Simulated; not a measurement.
# LiCs2F6N, PBE: a self-consistent calculation at fixed positions

Program: an electronic-structure code (development build), plane waves with its own PAW datasets. The cell is a known structure type with other elements put in, at an estimated volume. It was generated, and needn't be a real material.

## Input

Lengths are in Å, energies in eV and positions fractional. Keys for the starting density, mixing and convergence are left out.

```yaml
crystal:
  lattice:
    - [3.072538, 5.321789, 0.0]
    - [-3.072538, 5.321789, 0.0]
    - [0.0, 0.0, 5.001417]
  atoms:
    - { symbol: Li, position: [0.0, 0.0, 0.5] }
    - { symbol: Cs, position: [0.3333, 0.3333, 0.2699] }
    - { symbol: Cs, position: [0.6666, 0.6667, 0.7301] }
    - { symbol: F, position: [0.1388, 0.1392, 0.7618] }
    - { symbol: F, position: [0.722, 0.1388, 0.7618] }
    - { symbol: F, position: [0.1392, 0.722, 0.7618] }
    - { symbol: F, position: [0.278, 0.8608, 0.2382] }
    - { symbol: F, position: [0.8608, 0.8612, 0.2382] }
    - { symbol: F, position: [0.8612, 0.278, 0.2382] }
    - { symbol: "N", position: [0.0, 0.0, 0.0] }
kpoints:
  mp_grid: { grid: [4, 4, 4], shift: [0.0, 0.0, 0.0] }
magnetization:
  spin_polarized: false
scf:
  occupations: { method: methfessel_paxton, width: 0.205 }
  lower_state_search: "off"
hamiltonian:
  pseudopotentials: { kind: paw }
  xc: pbe
basis:
  ecutwfc: 420
```

## Result

- Free energy: -16779.9087 eV per cell, -1677.9909 eV per atom (its zero depends on the PAW datasets)
- Energy extrapolated to zero smearing: -16779.9087 eV per cell
- Valence electrons: 68
- k-points at the start of the run: 24
- Spin: not polarised

Electrons near each atom are the smooth valence density's integral over a sphere (radii in Å: Li 1.40, Cs 1.40, F 0.96, N 1.02). The spheres may overlap, only waves up to 11 Å⁻¹ are summed, and the values aren't ionic charges.

| Atom | Electrons |
|---|---|
| Li 1 | 3.86 |
| Cs 2 | 6.70 |
| Cs 3 | 6.70 |
| F 4 | 6.60 |
| F 5 | 6.60 |
| F 6 | 6.60 |
| F 7 | 6.60 |
| F 8 | 6.60 |
| F 9 | 6.60 |
| N 10 | 4.03 |

Long-wave Fourier components of the smooth valence density, as its integral over the cell times exp(-iG·r), in electrons:

| h k l | d, Å | Re | Im |
|---|---|---|---|
| 0 1 0 | 5.322 | 14.9 | 0.00 |
| 1 0 0 | 5.322 | 14.9 | 0.00 |
| 1 1 0 | 5.322 | 14.9 | 0.00 |
| 0 0 1 | 5.001 | 3.11 | 0.00 |
| 0 1 1 | 3.644 | 2.12 | 0.00 |
| 0 1 -1 | 3.644 | 3.45 | 0.00 |
| 1 0 1 | 3.644 | 2.12 | 0.00 |
| 1 0 -1 | 3.644 | 3.45 | 0.00 |
| 1 1 1 | 3.644 | 3.45 | 0.00 |
| 1 1 -1 | 3.644 | 2.12 | 0.00 |
| 1 2 0 | 3.072 | 2.97 | 0.05 |
| 1 -1 0 | 3.072 | 2.97 | 0.05 |
| 2 1 0 | 3.072 | 2.97 | -0.05 |
| 0 2 0 | 2.661 | -11.0 | 0.00 |

This state isn't known to be the ground state.
